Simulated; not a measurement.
# Pd3GaN, PBE with spin-orbit coupling: a self-consistent calculation at fixed positions

Program: an electronic-structure code (development build), plane waves with its own PAW datasets. The cell is a known structure type with other elements put in, at an estimated volume. It was generated, and needn't be a real material.

## Input

Lengths are in Å, energies in eV and positions fractional. Keys for the starting density, mixing and convergence are left out.

```yaml
crystal:
  lattice:
    - [4.30275056, 0.0, 0.0]
    - [0.0, 4.30275056, 0.0]
    - [0.0, 0.0, 4.30275056]
  atoms:
    - { symbol: Pd, position: [0.0, 0.5, 0.5], spin: 1, spin_axis: [0.27807, -0.76129, 0.58577] }
    - { symbol: Pd, position: [0.5, 0.0, 0.5], spin: 1, spin_axis: [0.27807, -0.76129, 0.58577] }
    - { symbol: Pd, position: [0.5, 0.5, 0.0], spin: 1, spin_axis: [0.27807, -0.76129, 0.58577] }
    - { symbol: Ga, position: [0.5, 0.5, 0.5] }
    - { symbol: "N", position: [0.0, 0.0, 0.0] }
kpoints:
  mp_grid: { grid: [4, 4, 4], shift: [0.0, 0.0, 0.0] }
magnetization:
  noncollinear: true
  spin_orbit: true
scf:
  occupations: { method: fermi_dirac }
hamiltonian:
  pseudopotentials: { kind: paw_fr }
  xc: pbe
basis:
  ecutwfc: 420
```

## Result

- Free energy: -25083.2964 eV per cell, -5016.6593 eV per atom (its zero depends on the PAW datasets)
- Energy extrapolated to zero smearing: -25083.2567 eV per cell
- Valence electrons: 72
- k-points at the start of the run: 36
- Spin: spinor wavefunctions
- Total spin moment of the cell: about (0.5, -1.4, 1.1) μB

Electrons near each atom are the smooth valence density's integral over a sphere (radii in Å: Pd 1.40, Ga 1.40, N 1.02). The spheres may overlap, only waves up to 11 Å⁻¹ are summed, and the values aren't ionic charges. The spin moments are the program's own, under a smooth weight round each atom that overlaps its neighbours', so an atom can show some of a neighbour's spin and they needn't add up to the total.

| Atom | Electrons | Spin moment (x, y, z), μB |
|---|---|---|
| Pd 1 | 17.53 | 0.03, -0.09, 0.07 |
| Pd 2 | 17.53 | 0.03, -0.09, 0.07 |
| Pd 3 | 17.53 | 0.03, -0.09, 0.07 |
| Ga 4 | 14.27 | 0.00, -0.01, 0.01 |
| N 5 | 4.11 | 0.38, -1.05, 0.81 |

Long-wave Fourier components of the smooth valence density, as its integral over the cell times exp(-iG·r), in electrons:

| h k l | d, Å | Re | Im |
|---|---|---|---|
| 0 0 1 | 4.303 | -20.9 | 0.00 |
| 0 1 0 | 4.303 | -20.9 | 0.00 |
| 1 0 0 | 4.303 | -20.9 | 0.00 |
| 0 1 1 | 3.042 | 0.65 | 0.00 |
| 0 1 -1 | 3.042 | 0.65 | 0.00 |
| 1 0 1 | 3.042 | 0.65 | 0.00 |
| 1 0 -1 | 3.042 | 0.65 | 0.00 |
| 1 1 0 | 3.042 | 0.65 | 0.00 |
| 1 -1 0 | 3.042 | 0.65 | 0.00 |
| 1 1 1 | 2.484 | 23.9 | 0.00 |
| 1 1 -1 | 2.484 | 23.9 | 0.00 |
| 1 -1 1 | 2.484 | 23.9 | 0.00 |
| 1 -1 -1 | 2.484 | 23.9 | 0.00 |
| 0 0 2 | 2.151 | 34.2 | 0.00 |

This state isn't known to be the ground state.
